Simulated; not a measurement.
# SrVO3, PBE: a self-consistent calculation at fixed positions

Program: an electronic-structure code (development build), plane waves with its own PAW datasets. The cell is strained, with displaced atoms. It was generated, and needn't be a real material.

## Input

Lengths are in Å, energies in eV and positions fractional. Keys for the starting density, mixing and convergence are left out.

```yaml
crystal:
  lattice:
    - [3.862185, -0.007064, -0.005713]
    - [-0.007064, 3.867993, -0.015927]
    - [-0.005713, -0.015927, 3.872417]
  atoms:
    - { symbol: Sr, position: [0.498563, 0.496352, 0.477994] }
    - { symbol: V, position: [0.991909, 0.001034, 0.994553] }
    - { symbol: O, position: [0.494248, 0.996873, 0.995421] }
    - { symbol: O, position: [0.99301, 0.50098, 0.004002] }
    - { symbol: O, position: [0.000486, 0.010246, 0.482981] }
kpoints:
  mp_grid: { grid: [5, 5, 5], shift: [0.0, 0.5, 0.0] }
magnetization:
  spin_polarized: false
scf:
  occupations: { method: fermi_dirac }
  lower_state_search: "off"
hamiltonian:
  pseudopotentials: { kind: paw }
  xc: pbe
basis:
  ecutwfc: 420
```

## Result

- Free energy: -8165.2178 eV per cell, -1633.0436 eV per atom (its zero depends on the PAW datasets)
- Energy extrapolated to zero smearing: -8165.1799 eV per cell
- Valence electrons: 41
- k-points at the start of the run: 63
- Spin: not polarised

Electrons near each atom are the smooth valence density's integral over a sphere (radii in Å: Sr 1.40, V 1.40, O 0.95). The spheres may overlap, only waves up to 11 Å⁻¹ are summed, and the values aren't ionic charges.

| Atom | Electrons |
|---|---|
| Sr 1 | 8.08 |
| V 2 | 13.40 |
| O 3 | 5.72 |
| O 4 | 5.72 |
| O 5 | 5.72 |

Long-wave Fourier components of the smooth valence density, as its integral over the cell times exp(-iG·r), in electrons:

| h k l | d, Å | Re | Im |
|---|---|---|---|
| 0 0 1 | 3.872 | 8.72 | -1.04 |
| 0 1 0 | 3.868 | 8.64 | -0.40 |
| 1 0 0 | 3.862 | 8.63 | 0.46 |
| 0 1 -1 | 2.748 | 7.61 | -0.18 |
| 1 0 -1 | 2.739 | 7.53 | 0.33 |
| 1 -1 0 | 2.738 | 7.53 | 0.36 |
| 1 0 1 | 2.731 | 7.48 | 0.62 |
| 1 1 0 | 2.728 | 7.51 | -0.21 |
| 0 1 1 | 2.725 | 7.45 | 1.03 |
| 1 -1 1 | 2.240 | -7.02 | -0.62 |
| 1 1 -1 | 2.239 | -6.99 | 0.68 |
| 1 -1 -1 | 2.232 | -6.99 | 0.54 |
| 1 1 1 | 2.222 | -6.94 | -0.47 |
| 0 0 2 | 1.936 | 16.0 | 1.57 |

This state isn't known to be the ground state.
